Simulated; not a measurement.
# ScN, PBE: a self-consistent calculation at fixed positions

Program: an electronic-structure code (development build), plane waves with its own PAW datasets. The cell is a known structure type with other elements put in, then strained and with its atoms displaced. It was generated, and needn't be a real material.

## Input

Lengths are in Å, energies in eV and positions fractional. Keys for the starting density, mixing and convergence are left out.

```yaml
crystal:
  lattice:
    - [-0.022034, 2.226424, 2.272536]
    - [2.236337, 0.01233, 2.238172]
    - [2.250445, 2.206167, -0.001778]
  atoms:
    - { symbol: Sc, position: [0.462704, 0.4676, 0.51413] }
    - { symbol: "N", position: [0.961129, 0.010516, 0.000772] }
kpoints:
  mp_grid: { grid: [7, 7, 7], shift: [0.5, 0.5, 0.0] }
magnetization:
  spin_polarized: false
scf:
  occupations: { method: gaussian, width: 0.0274 }
  lower_state_search: "off"
hamiltonian:
  pseudopotentials: { kind: paw }
  xc: pbe
basis:
  ecutwfc: 420
```

## Result

- Free energy: -2523.5867 eV per cell, -1261.7933 eV per atom (its zero depends on the PAW datasets)
- Energy extrapolated to zero smearing: -2523.5867 eV per cell
- Valence electrons: 16
- k-points at the start of the run: 172
- Spin: not polarised

Electrons near each atom are the smooth valence density's integral over a sphere (radii in Å: Sc 1.40, N 1.02). The spheres may overlap, only waves up to 11 Å⁻¹ are summed, and the values aren't ionic charges.

| Atom | Electrons |
|---|---|
| Sc 1 | 10.03 |
| N 2 | 4.94 |

Long-wave Fourier components of the smooth valence density, as the integral over the cell of the density times exp(-iG·r), in electrons:

| h k l | d, Å | Re | Im |
|---|---|---|---|
| 1 0 0 | 2.616 | -2.45 | -0.55 |
| 0 0 1 | 2.584 | -2.47 | 0.48 |
| 1 1 1 | 2.582 | -2.20 | -1.38 |
| 0 1 0 | 2.563 | -2.37 | -1.32 |
| 1 1 0 | 2.256 | 6.86 | 2.46 |
| 0 1 1 | 2.254 | 7.30 | 0.35 |
| 1 0 1 | 2.210 | 7.01 | 1.27 |
| 1 0 -1 | 1.607 | 3.83 | 1.18 |
| 2 1 1 | 1.590 | 3.35 | 1.98 |
| 1 2 1 | 1.582 | 3.47 | 1.53 |
| 1 -1 0 | 1.581 | 3.79 | 0.45 |
| 1 1 2 | 1.575 | 3.71 | 0.88 |
| 0 1 -1 | 1.567 | 3.66 | 0.68 |
| 2 1 0 | 1.370 | -0.80 | -0.88 |

This state isn't known to be the ground state.
